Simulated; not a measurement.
# W2Se4ScAl, PBE +U: a self-consistent calculation at fixed positions

Program: an electronic-structure code (development build), plane waves with its own PAW datasets. The cell is a stack of two films. It was generated, and needn't be a real material.

## Input

Lengths are in Å, energies in eV and positions fractional. Keys for the starting density, mixing and convergence are left out.

```yaml
crystal:
  lattice:
    - [3.30403, 0.001301, -0.016548]
    - [1.650887, -2.936883, 0.070593]
    - [-0.07644, -0.420674, 15.792285]
  atoms:
    - { symbol: W, position: [0.209859, 0.393205, 0.580798], spin: 1.0 }
    - { symbol: W, position: [0.599001, 0.67256, 0.197483], spin: -1.0 }
    - { symbol: Se, position: [0.227197, 0.376148, 0.093491] }
    - { symbol: Se, position: [0.590931, 0.707876, 0.478724] }
    - { symbol: Se, position: [0.231253, 0.392356, 0.292483] }
    - { symbol: Se, position: [0.579906, 0.708374, 0.675548] }
    - { symbol: Sc, position: [0.757848, 0.103457, 0.921929] }
    - { symbol: Al, position: [0.155364, 0.409903, 0.82395] }
kpoints:
  mp_grid: { grid: [6, 6, 2], shift: [0.0, 0.0, 0.0] }
magnetization:
  spin_polarized: true
scf:
  occupations: { method: cold, width: 0.2154 }
hamiltonian:
  pseudopotentials: { kind: paw }
  xc: pbe
  hubbard:
    sites: [{ species: W, l: d, u_eff: 2.67 }]
    projectors: all-electron-ortho-atomic
basis:
  ecutwfc: 420
```

## Result

- Free energy: -45312.3856 eV per cell, -5664.0482 eV per atom (its zero depends on the PAW datasets)
- Energy extrapolated to zero smearing: -45312.3870 eV per cell
- Valence electrons: 106
- k-points at the start of the run: 40
- Spin: collinear, with every site's spin moment under 0.01 μB

Electrons near each atom are the smooth valence density's integral over a sphere (radii in Å: W 1.40, Se 1.40, Sc 1.40, Al 1.40). The spheres may overlap, only waves up to 11 Å⁻¹ are summed, and the values aren't ionic charges.

| Atom | Electrons |
|---|---|
| W 1 | 12.77 |
| W 2 | 12.76 |
| Se 3 | 15.28 |
| Se 4 | 15.29 |
| Se 5 | 15.44 |
| Se 6 | 15.47 |
| Sc 7 | 9.83 |
| Al 8 | 2.25 |

Long-wave Fourier components of the smooth valence density, as its integral over the cell times exp(-iG·r), in electrons:

| h k l | d, Å | Re | Im |
|---|---|---|---|
| 0 0 1 | 15.775 | -10.5 | -10.6 |
| 0 0 2 | 7.887 | -0.78 | -22.4 |
| 0 0 3 | 5.258 | -2.65 | 14.1 |
| 0 0 4 | 3.944 | -1.11 | 5.15 |
| 0 0 5 | 3.155 | -29.6 | -11.1 |
| 0 1 0 | 2.934 | -26.0 | 4.31 |
| 0 1 1 | 2.913 | -0.50 | -4.22 |
| 1 0 0 | 2.880 | -18.9 | -7.12 |
| 1 1 0 | 2.879 | -24.7 | -4.44 |
| 0 1 -1 | 2.858 | 16.0 | -29.2 |
| 1 0 -1 | 2.850 | 26.1 | 1.10 |
| 1 1 1 | 2.841 | 14.6 | 26.0 |
| 1 1 -1 | 2.823 | -0.57 | 6.31 |
| 1 0 1 | 2.816 | -4.27 | -4.22 |

This state isn't known to be the ground state.
